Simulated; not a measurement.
# Mg2Mo2N4, PBE: a self-consistent calculation at fixed positions

Program: an electronic-structure code (development build), plane waves with its own PAW datasets. The cell is strained, with displaced atoms. It was generated, and needn't be a real material.

## Input

Lengths are in Å, energies in eV and positions fractional. Keys for the starting density, mixing and convergence are left out.

```yaml
crystal:
  lattice:
    - [2.709045, -0.014171, -0.061916]
    - [-1.366791, 2.639041, -0.003982]
    - [-0.224415, -0.146232, 10.835299]
  atoms:
    - { symbol: Mg, position: [0.000362, 0.945944, 0.023678] }
    - { symbol: Mg, position: [0.005262, 0.020124, 0.524282] }
    - { symbol: Mo, position: [0.447426, 0.688562, 0.740034], spin: 2, spin_axis: [0.96285, -0.15954, 0.21788] }
    - { symbol: Mo, position: [0.769242, 0.360404, 0.274397], spin: 2, spin_axis: [0.68712, -0.15051, 0.71079] }
    - { symbol: "N", position: [0.346046, 0.664117, 0.159339] }
    - { symbol: "N", position: [0.533222, 0.222351, 0.650694] }
    - { symbol: "N", position: [0.457861, 0.807957, 0.34952] }
    - { symbol: "N", position: [0.567928, 0.255131, 0.848715] }
kpoints:
  mp_grid: { grid: [7, 7, 2], shift: [0.0, 0.5, 0.5] }
magnetization:
  noncollinear: true
  spin_orbit: false
scf:
  occupations: { method: gaussian, width: 0.0767 }
hamiltonian:
  pseudopotentials: { kind: paw }
  xc: pbe
basis:
  ecutwfc: 420
```

## Result

- Free energy: -15291.0477 eV per cell, -1911.3810 eV per atom (its zero depends on the PAW datasets)
- Energy extrapolated to zero smearing: -15291.0414 eV per cell
- Valence electrons: 68
- k-points at the start of the run: 49
- Spin: spinor wavefunctions, with every site's spin moment under 0.01 μB

Electrons near each atom are the smooth valence density's integral over a sphere (radii in Å: Mg 1.40, Mo 1.40, N 1.02). The spheres may overlap, only waves up to 11 Å⁻¹ are summed, and the values aren't ionic charges.

| Atom | Electrons |
|---|---|
| Mg 1 | 9.31 |
| Mg 2 | 9.89 |
| Mo 3 | 14.47 |
| Mo 4 | 14.54 |
| N 5 | 5.13 |
| N 6 | 5.55 |
| N 7 | 5.56 |
| N 8 | 5.09 |

Long-wave Fourier components of the smooth valence density, as the integral over the cell of the density times exp(-iG·r), in electrons:

| h k l | d, Å | Re | Im |
|---|---|---|---|
| 0 0 1 | 10.824 | -3.07 | 0.04 |
| 0 0 2 | 5.412 | -11.7 | -3.01 |
| 0 0 3 | 3.608 | 5.59 | -0.14 |
| 0 0 4 | 2.706 | 13.7 | -9.47 |
| 0 1 0 | 2.631 | 6.11 | 1.84 |
| 0 1 -1 | 2.573 | -0.21 | 0.60 |
| 0 1 1 | 2.541 | -2.51 | 5.64 |
| 1 -1 0 | 2.418 | 2.75 | 0.71 |
| 1 0 0 | 2.397 | -1.66 | 2.38 |
| 0 1 -2 | 2.392 | 15.6 | 2.99 |
| 1 -1 -1 | 2.373 | 2.00 | -8.28 |
| 1 0 -1 | 2.366 | -2.66 | 5.85 |
| 1 -1 1 | 2.346 | -0.53 | 3.26 |
| 0 1 2 | 2.341 | 19.4 | -2.69 |

This state isn't known to be the ground state.
